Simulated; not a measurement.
# Ba8As16Mo16, PBE: a self-consistent calculation at fixed positions

Program: an electronic-structure code (development build), plane waves with its own PAW datasets. The cell is a slab in vacuum. It was generated, and needn't be a real material.

## Input

Lengths are in Å, energies in eV and positions fractional. Keys for the starting density, mixing and convergence are left out.

```yaml
crystal:
  lattice:
    - [3.956255, 0.0, 0.0]
    - [0.245158, -4.194592, 0.0]
    - [0.0, 0.0, 71.00674497]
  atoms:
    - { symbol: Ba, position: [0.189667, 0.813996, 0.14536541] }
    - { symbol: Ba, position: [0.732161, 0.364563, 0.24454679] }
    - { symbol: Ba, position: [0.307488, 0.861655, 0.34338911] }
    - { symbol: Ba, position: [0.754611, 0.457974, 0.44045628] }
    - { symbol: Ba, position: [0.335325, 0.962837, 0.5355097] }
    - { symbol: Ba, position: [0.887717, 0.519778, 0.63528668] }
    - { symbol: Ba, position: [0.410902, 0.102152, 0.73263999] }
    - { symbol: Ba, position: [0.924647, 0.58589, 0.83183124] }
    - { symbol: As, position: [0.736673, 0.307168, 0.17443605] }
    - { symbol: As, position: [0.240883, 0.908848, 0.27417895] }
    - { symbol: As, position: [0.754943, 0.359847, 0.36936781] }
    - { symbol: As, position: [0.291979, 0.905084, 0.46793565] }
    - { symbol: As, position: [0.829583, 0.47723, 0.56538584] }
    - { symbol: As, position: [0.362469, 0.026155, 0.66154345] }
    - { symbol: As, position: [0.936961, 0.565717, 0.7596018] }
    - { symbol: As, position: [0.389136, 0.128729, 0.85853202] }
    - { symbol: As, position: [0.702426, 0.298766, 0.11970694] }
    - { symbol: As, position: [0.192894, 0.810474, 0.21703244] }
    - { symbol: As, position: [0.778169, 0.408048, 0.31147321] }
    - { symbol: As, position: [0.296018, 0.929382, 0.40977464] }
    - { symbol: As, position: [0.785052, 0.460725, 0.5108711] }
    - { symbol: As, position: [0.360446, 0.035182, 0.60650847] }
    - { symbol: As, position: [0.888393, 0.529773, 0.70446994] }
    - { symbol: As, position: [0.409049, 0.074353, 0.80058629] }
    - { symbol: Mo, position: [0.695204, 0.804886, 0.1965837] }
    - { symbol: Mo, position: [0.230227, 0.373636, 0.2922381] }
    - { symbol: Mo, position: [0.81194, 0.89406, 0.38991343] }
    - { symbol: Mo, position: [0.27904, 0.457929, 0.48978639] }
    - { symbol: Mo, position: [0.839322, 0.972393, 0.58410966] }
    - { symbol: Mo, position: [0.371086, 0.549149, 0.68374492] }
    - { symbol: Mo, position: [0.939494, 0.098515, 0.77960294] }
    - { symbol: Mo, position: [0.431811, 0.600724, 0.88029306] }
    - { symbol: Mo, position: [0.217662, 0.341353, 0.19577282] }
    - { symbol: Mo, position: [0.774467, 0.88308, 0.29334948] }
    - { symbol: Mo, position: [0.290182, 0.407969, 0.39032964] }
    - { symbol: Mo, position: [0.813219, 0.972187, 0.48792424] }
    - { symbol: Mo, position: [0.352197, 0.497364, 0.58569016] }
    - { symbol: Mo, position: [0.877854, 0.029832, 0.68400236] }
    - { symbol: Mo, position: [0.415206, 0.571867, 0.78122112] }
    - { symbol: Mo, position: [0.933292, 0.108079, 0.87812055] }
kpoints:
  mp_grid: { grid: [5, 4, 1], shift: [0.0, 0.0, 0.0] }
magnetization:
  spin_polarized: false
scf:
  occupations: { method: fermi_dirac }
  lower_state_search: "off"
hamiltonian:
  pseudopotentials: { kind: paw }
  xc: pbe
efield:
  axis: 3
  dipole_correction: true
basis:
  ecutwfc: 420
```

## Result

- Free energy: -204599.2126 eV per cell, -5114.9803 eV per atom (its zero depends on the PAW datasets)
- Energy extrapolated to zero smearing: -204598.6801 eV per cell
- Valence electrons: 544
- k-points at the start of the run: 11
- Spin: not polarised

Electrons near each atom are the smooth valence density's integral over a sphere (radii in Å: Ba 1.40, As 1.40, Mo 1.40). The spheres may overlap, only waves up to 11 Å⁻¹ are summed, and the values aren't ionic charges.

| Atom | Electrons |
|---|---|
| Ba 1 | 7.37 |
| Ba 2 | 7.37 |
| Ba 3 | 7.38 |
| Ba 4 | 7.37 |
| Ba 5 | 7.38 |
| Ba 6 | 7.36 |
| Ba 7 | 7.38 |
| Ba 8 | 7.37 |
| As 9 | 14.36 |
| As 10 | 14.71 |
| As 11 | 14.52 |
| As 12 | 14.52 |
| As 13 | 14.57 |
| As 14 | 14.37 |
| As 15 | 14.50 |
| As 16 | 14.53 |
| As 17 | 13.66 |
| As 18 | 14.49 |
| As 19 | 14.70 |
| As 20 | 14.56 |
| As 21 | 14.42 |
| As 22 | 14.40 |
| As 23 | 14.49 |
| As 24 | 14.50 |
| Mo 25 | 12.79 |
| Mo 26 | 13.06 |
| Mo 27 | 12.88 |
| Mo 28 | 12.81 |
| Mo 29 | 12.81 |
| Mo 30 | 12.78 |
| Mo 31 | 12.86 |
| Mo 32 | 12.44 |
| Mo 33 | 12.78 |
| Mo 34 | 13.02 |
| Mo 35 | 12.88 |
| Mo 36 | 12.79 |
| Mo 37 | 12.86 |
| Mo 38 | 12.76 |
| Mo 39 | 12.83 |
| Mo 40 | 12.66 |

Long-wave Fourier components of the smooth valence density, as its integral over the cell times exp(-iG·r), in electrons:

| h k l | d, Å | Re | Im |
|---|---|---|---|
| 0 0 1 | 71.007 | -140 | 7.19 |
| 0 0 2 | 35.503 | -107 | 11.6 |
| 0 0 3 | 23.669 | -60.6 | 12.9 |
| 0 0 4 | 17.752 | -17.2 | 3.57 |
| 0 0 5 | 14.201 | 7.53 | -0.85 |
| 0 0 6 | 11.835 | 20.1 | -16.7 |
| 0 0 7 | 10.144 | 17.5 | -19.4 |
| 0 0 8 | 8.876 | 9.68 | -23.3 |
| 0 0 9 | 7.890 | -2.50 | -2.04 |
| 0 0 10 | 7.101 | 113 | 124 |
| 0 0 11 | 6.455 | -91.2 | -67.9 |
| 0 0 12 | 5.917 | -55.1 | -21.9 |
| 0 0 13 | 5.462 | -14.1 | 1.49 |
| 0 0 14 | 5.072 | 16.1 | -1.98 |

This state isn't known to be the ground state.
